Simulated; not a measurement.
# Tb3N3Co3, a composed functional: a self-consistent calculation at fixed positions

Program: an electronic-structure code (development build), plane waves with its own PAW datasets. The cell is a known structure type with other elements put in, at an estimated volume. It was generated, and needn't be a real material.

## Input

Lengths are in Å, energies in eV and positions fractional. Keys for the starting density, mixing and convergence are left out.

```yaml
crystal:
  lattice:
    - [3.35659, 5.813784, 0.0]
    - [-3.35659, 5.813784, 0.0]
    - [0.0, 0.0, 3.503777]
  atoms:
    - { symbol: Tb, position: [0.59278, 0.40722, 0.5] }
    - { symbol: Tb, position: [0.40722, 0.0, 0.5] }
    - { symbol: Tb, position: [0.0, 0.59278, 0.5] }
    - { symbol: "N", position: [0.2555, 0.7445, 0.0] }
    - { symbol: "N", position: [0.7445, 0.0, 0.0] }
    - { symbol: "N", position: [0.0, 0.2555, 0.0] }
    - { symbol: Co, position: [0.0, 0.0, 0.5] }
    - { symbol: Co, position: [0.3333, 0.3334, 0.0] }
    - { symbol: Co, position: [0.6667, 0.6666, 0.0] }
kpoints:
  mp_grid: { grid: [3, 3, 5], shift: [0.0, 0.0, 0.0] }
magnetization:
  spin_polarized: false
scf:
  occupations: { method: cold, width: 0.1126 }
  lower_state_search: "off"
hamiltonian:
  pseudopotentials: { kind: paw }
  xc:
    exchange: { pbe: { weight: 1.0, kappa: 0.983, mu: 0.1155 } }
    correlation: lda
basis:
  ecutwfc: 420
```

## Result

- Free energy: -46146.2139 eV per cell, -5127.3571 eV per atom (its zero depends on the PAW datasets)
- Energy extrapolated to zero smearing: -46146.1944 eV per cell
- Valence electrons: 123
- k-points at the start of the run: 12
- Spin: not polarised

Electrons near each atom are the smooth valence density's integral over a sphere (radii in Å: Tb 1.40, N 1.02, Co 1.39). The spheres may overlap, only waves up to 11 Å⁻¹ are summed, and the values aren't ionic charges.

| Atom | Electrons |
|---|---|
| Tb 1 | 17.05 |
| Tb 2 | 17.05 |
| Tb 3 | 17.05 |
| N 4 | 4.44 |
| N 5 | 4.43 |
| N 6 | 4.44 |
| Co 7 | 16.26 |
| Co 8 | 16.68 |
| Co 9 | 16.68 |

Long-wave Fourier components of the smooth valence density, as its integral over the cell times exp(-iG·r), in electrons:

| h k l | d, Å | Re | Im |
|---|---|---|---|
| 0 1 0 | 5.814 | -6.70 | 0.00 |
| 1 0 0 | 5.814 | -6.69 | 0.00 |
| 1 1 0 | 5.814 | -6.69 | 0.00 |
| 0 0 1 | 3.504 | -14.0 | 0.00 |
| 1 -1 0 | 3.357 | 20.0 | -17.9 |
| 1 2 0 | 3.357 | 20.0 | -17.9 |
| 2 1 0 | 3.357 | 20.0 | 17.9 |
| 0 1 1 | 3.001 | -14.3 | 0.00 |
| 0 1 -1 | 3.001 | -14.3 | 0.00 |
| 1 0 1 | 3.001 | -14.3 | 0.00 |
| 1 0 -1 | 3.001 | -14.3 | 0.00 |
| 1 1 1 | 3.001 | -14.3 | 0.00 |
| 1 1 -1 | 3.001 | -14.3 | 0.00 |
| 0 2 0 | 2.907 | 17.0 | 0.00 |

This state isn't known to be the ground state.
